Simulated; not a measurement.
# Fe4O2, PBE: a self-consistent calculation at fixed positions

Program: an electronic-structure code (development build), plane waves with its own PAW datasets. The cell is a known structure type with other elements put in, at an estimated volume. It was generated, and needn't be a real material.

## Input

Lengths are in Å, energies in eV and positions fractional. Keys for the starting density, mixing and convergence are left out.

```yaml
crystal:
  lattice:
    - [0.0, 0.0, 4.194182]
    - [4.213855, 0.0, 0.0]
    - [2.106928, 3.936538, -2.097091]
  atoms:
    - { symbol: Fe, position: [0.11501, 0.09919, 0.23002] }
    - { symbol: Fe, position: [0.88499, 0.90081, 0.76998] }
    - { symbol: Fe, position: [0.38499, 0.32921, 0.76998] }
    - { symbol: Fe, position: [0.61501, 0.67079, 0.23002] }
    - { symbol: O, position: [0.25, 0.0, 0.0] }
    - { symbol: O, position: [0.75, 0.0, 0.0] }
kpoints:
  mp_grid: { grid: [5, 5, 5], shift: [0.0, 0.0, 0.0] }
magnetization:
  spin_polarized: false
scf:
  occupations: { method: cold, width: 0.0189 }
  lower_state_search: "off"
hamiltonian:
  pseudopotentials: { kind: paw }
  xc: pbe
basis:
  ecutwfc: 420
```

## Result

- Free energy: -19047.2543 eV per cell, -3174.5424 eV per atom (its zero depends on the PAW datasets)
- Energy extrapolated to zero smearing: -19047.2545 eV per cell
- Valence electrons: 76
- k-points at the start of the run: 27
- Spin: not polarised

Electrons near each atom are the smooth valence density's integral over a sphere (radii in Å: Fe 1.40, O 0.95). The spheres may overlap, only waves up to 11 Å⁻¹ are summed, and the values aren't ionic charges.

| Atom | Electrons |
|---|---|
| Fe 1 | 17.25 |
| Fe 2 | 17.25 |
| Fe 3 | 17.25 |
| Fe 4 | 17.25 |
| O 5 | 6.31 |
| O 6 | 6.31 |

Long-wave Fourier components of the smooth valence density, as its integral over the cell times exp(-iG·r), in electrons:

| h k l | d, Å | Re | Im |
|---|---|---|---|
| 0 0 1 | 3.937 | 16.3 | 0.00 |
| 0 1 0 | 3.715 | 18.1 | 0.00 |
| 0 1 1 | 3.715 | 18.1 | 0.00 |
| 1 1 1 | 2.372 | -37.7 | 0.00 |
| 1 1 -1 | 2.372 | 37.7 | 0.00 |
| 1 -1 0 | 2.372 | 37.7 | 0.00 |
| 1 -1 -2 | 2.372 | -37.7 | 0.00 |
| 0 1 2 | 2.228 | 2.07 | 0.00 |
| 0 1 -1 | 2.228 | 2.07 | 0.00 |
| 0 2 1 | 2.107 | -25.3 | 0.00 |
| 2 0 -1 | 2.097 | 29.0 | 0.00 |
| 0 0 2 | 1.968 | -26.1 | 0.00 |
| 0 2 0 | 1.858 | 1.82 | 0.00 |
| 0 2 2 | 1.858 | 1.82 | 0.00 |

This state isn't known to be the ground state.
